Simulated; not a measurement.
# Tl4, HSE06: a self-consistent calculation at fixed positions

Program: an electronic-structure code (development build), plane waves with its own PAW datasets. The cell is a known structure type with other elements put in, at an estimated volume. It was generated, and needn't be a real material.

## Input

Lengths are in Å, energies in eV and positions fractional. Keys for the starting density, mixing and convergence are left out.

```yaml
crystal:
  lattice:
    - [1.727757, 2.992561, 0.0]
    - [-1.727757, 2.992561, 0.0]
    - [0.0, 0.0, 11.190137]
  atoms:
    - { symbol: Tl, position: [0.0, 0.0, 0.0] }
    - { symbol: Tl, position: [0.0, 0.0, 0.5] }
    - { symbol: Tl, position: [0.33333, 0.33334, 0.75] }
    - { symbol: Tl, position: [0.66666, 0.66667, 0.25] }
kpoints:
  mp_grid: { grid: [4, 4, 1], shift: [0, 0, 0] }
magnetization:
  spin_polarized: false
scf:
  occupations: { method: methfessel_paxton, width: 0.0781 }
hamiltonian:
  pseudopotentials: { kind: paw }
  xc: hse06
basis:
  ecutwfc: 420
```

## Result

The hybrid ran on the mesh above. Its free energy and density were then corrected to a 6×6×2 mesh, by adding the change that a PBE run showed between the two meshes.

- Free energy: -45790.5056 eV per cell, -11447.6264 eV per atom (its zero depends on the PAW datasets)
- Valence electrons: 52
- k-points at the start of the run: 4
- Spin: not polarised

Electrons near each atom are the smooth valence density's integral over a sphere (radii in Å: Tl 1.40). The spheres may overlap, only waves up to 11 Å⁻¹ are summed, and the values aren't ionic charges.

| Atom | Electrons |
|---|---|
| Tl 1 | 11.24 |
| Tl 2 | 11.24 |
| Tl 3 | 11.23 |
| Tl 4 | 11.23 |

Long-wave Fourier components of the smooth valence density, as its integral over the cell times exp(-iG·r), in electrons:

| h k l | d, Å | Re | Im |
|---|---|---|---|
| 0 0 2 | 5.595 | -0.02 | 0.00 |
| 0 1 0 | 2.993 | 6.92 | 0.00 |
| 1 0 0 | 2.993 | 6.92 | 0.00 |
| 1 1 0 | 2.993 | 6.92 | 0.00 |
| 0 1 1 | 2.891 | 11.5 | 0.00 |
| 0 1 -1 | 2.891 | -11.5 | 0.00 |
| 1 0 1 | 2.891 | 11.5 | 0.00 |
| 1 0 -1 | 2.891 | -11.5 | 0.00 |
| 1 1 1 | 2.891 | -11.5 | 0.00 |
| 1 1 -1 | 2.891 | 11.5 | 0.00 |
| 0 0 4 | 2.797 | 25.5 | 0.00 |
| 0 1 2 | 2.639 | 17.8 | 0.00 |
| 0 1 -2 | 2.639 | 17.8 | 0.00 |
| 1 0 2 | 2.639 | 17.8 | 0.00 |

This state isn't known to be the ground state.
